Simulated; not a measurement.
# SiNb, r2SCAN: a self-consistent calculation at fixed positions

Program: an electronic-structure code (development build), plane waves with its own PAW datasets. The cell is a known structure type with other elements put in, at an estimated volume. It was generated, and needn't be a real material.

## Input

Lengths are in Å, energies in eV and positions fractional. Keys for the starting density, mixing and convergence are left out.

```yaml
crystal:
  lattice:
    - [0.0, 2.36507003, 2.36507003]
    - [2.36507003, 0.0, 2.36507003]
    - [2.36507003, 2.36507003, 0.0]
  atoms:
    - { symbol: Si, position: [0.0, 0.0, 0.0] }
    - { symbol: Nb, position: [0.5, 0.5, 0.5] }
kpoints:
  mp_grid: { grid: [7, 7, 7], shift: [0.0, 0.0, 0.0] }
magnetization:
  spin_polarized: false
scf:
  occupations: { method: fermi_dirac }
  lower_state_search: "off"
hamiltonian:
  pseudopotentials: { kind: paw }
  xc: r2scan
basis:
  ecutwfc: 500
```

## Result

- Free energy: -5201.9868 eV per cell, -2600.9934 eV per atom (its zero depends on the PAW datasets)
- Energy extrapolated to zero smearing: -5201.9636 eV per cell
- Valence electrons: 17
- k-points at the start of the run: 20
- Spin: not polarised

Electrons near each atom are the smooth valence density's integral over a sphere (radii in Å: Si 1.40, Nb 1.40). The spheres may overlap, only waves up to 11 Å⁻¹ are summed, and the values aren't ionic charges.

| Atom | Electrons |
|---|---|
| Si 1 | 4.58 |
| Nb 2 | 12.14 |

Long-wave Fourier components of the smooth valence density, as its integral over the cell times exp(-iG·r), in electrons:

| h k l | d, Å | Re | Im |
|---|---|---|---|
| 0 0 1 | 2.731 | -5.28 | 0.00 |
| 0 1 0 | 2.731 | -5.28 | 0.00 |
| 1 0 0 | 2.731 | -5.28 | 0.00 |
| 1 1 1 | 2.731 | -5.28 | 0.00 |
| 0 1 1 | 2.365 | 5.39 | 0.00 |
| 1 0 1 | 2.365 | 5.39 | 0.00 |
| 1 1 0 | 2.365 | 5.39 | 0.00 |
| 0 1 -1 | 1.672 | 2.27 | 0.00 |
| 1 0 -1 | 1.672 | 2.27 | 0.00 |
| 1 1 2 | 1.672 | 2.27 | 0.00 |
| 1 2 1 | 1.672 | 2.27 | 0.00 |
| 1 -1 0 | 1.672 | 2.27 | 0.00 |
| 2 1 1 | 1.672 | 2.27 | 0.00 |
| 1 2 2 | 1.426 | -1.72 | 0.00 |

This state isn't known to be the ground state.
